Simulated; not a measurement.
# LuP, a composed functional: a self-consistent calculation at fixed positions

Program: an electronic-structure code (development build), plane waves with its own PAW datasets. The cell is a known structure type with other elements put in, then strained and with its atoms displaced. It was generated, and needn't be a real material.

## Input

Lengths are in Å, energies in eV and positions fractional. Keys for the starting density, mixing and convergence are left out.

```yaml
crystal:
  lattice:
    - [-0.007009, 2.751518, 2.773422]
    - [2.745994, -0.003458, 2.76987]
    - [2.729958, 2.731931, 0.012578]
  atoms:
    - { symbol: Lu, position: [0.013497, 0.016823, 0.977944] }
    - { symbol: P, position: [0.494116, 0.505357, 0.501741] }
kpoints:
  mp_grid: { grid: [6, 6, 6], shift: [0.0, 0.0, 0.5] }
magnetization:
  spin_polarized: false
scf:
  occupations: { method: fermi_dirac, width: 0.013 }
  lower_state_search: "off"
hamiltonian:
  pseudopotentials: { kind: paw }
  xc: { exchange: { rpbe: 0.86, rpw86: 0.14 }, correlation: lda }
basis:
  ecutwfc: 420
```

## Result

- Free energy: -15614.4788 eV per cell, -7807.2394 eV per atom (its zero depends on the PAW datasets)
- Energy extrapolated to zero smearing: -15614.4788 eV per cell
- Valence electrons: 30
- k-points at the start of the run: 108
- Spin: not polarised

Electrons near each atom are the smooth valence density's integral over a sphere (radii in Å: Lu 1.40, P 1.39). The spheres may overlap, only waves up to 11 Å⁻¹ are summed, and the values aren't ionic charges.

| Atom | Electrons |
|---|---|
| Lu 1 | 22.94 |
| P 2 | 4.84 |

Long-wave Fourier components of the smooth valence density, as its integral over the cell times exp(-iG·r), in electrons:

| h k l | d, Å | Re | Im |
|---|---|---|---|
| 1 0 0 | 3.187 | 15.5 | -1.60 |
| 0 1 0 | 3.182 | 15.5 | -1.81 |
| 1 1 1 | 3.176 | 15.6 | -0.91 |
| 0 0 1 | 3.157 | 15.4 | 2.48 |
| 1 1 0 | 2.765 | 17.7 | -3.08 |
| 1 0 1 | 2.743 | 17.8 | 0.91 |
| 0 1 1 | 2.741 | 17.8 | 0.46 |
| 2 1 1 | 1.953 | 12.4 | -1.66 |
| 1 2 1 | 1.950 | 12.3 | -1.93 |
| 1 -1 0 | 1.947 | 12.4 | 0.27 |
| 1 0 -1 | 1.944 | 12.1 | -2.68 |
| 0 1 -1 | 1.942 | 12.0 | -2.95 |
| 1 1 2 | 1.931 | 12.3 | 1.04 |
| 2 2 1 | 1.668 | 9.96 | -2.43 |

This state isn't known to be the ground state.
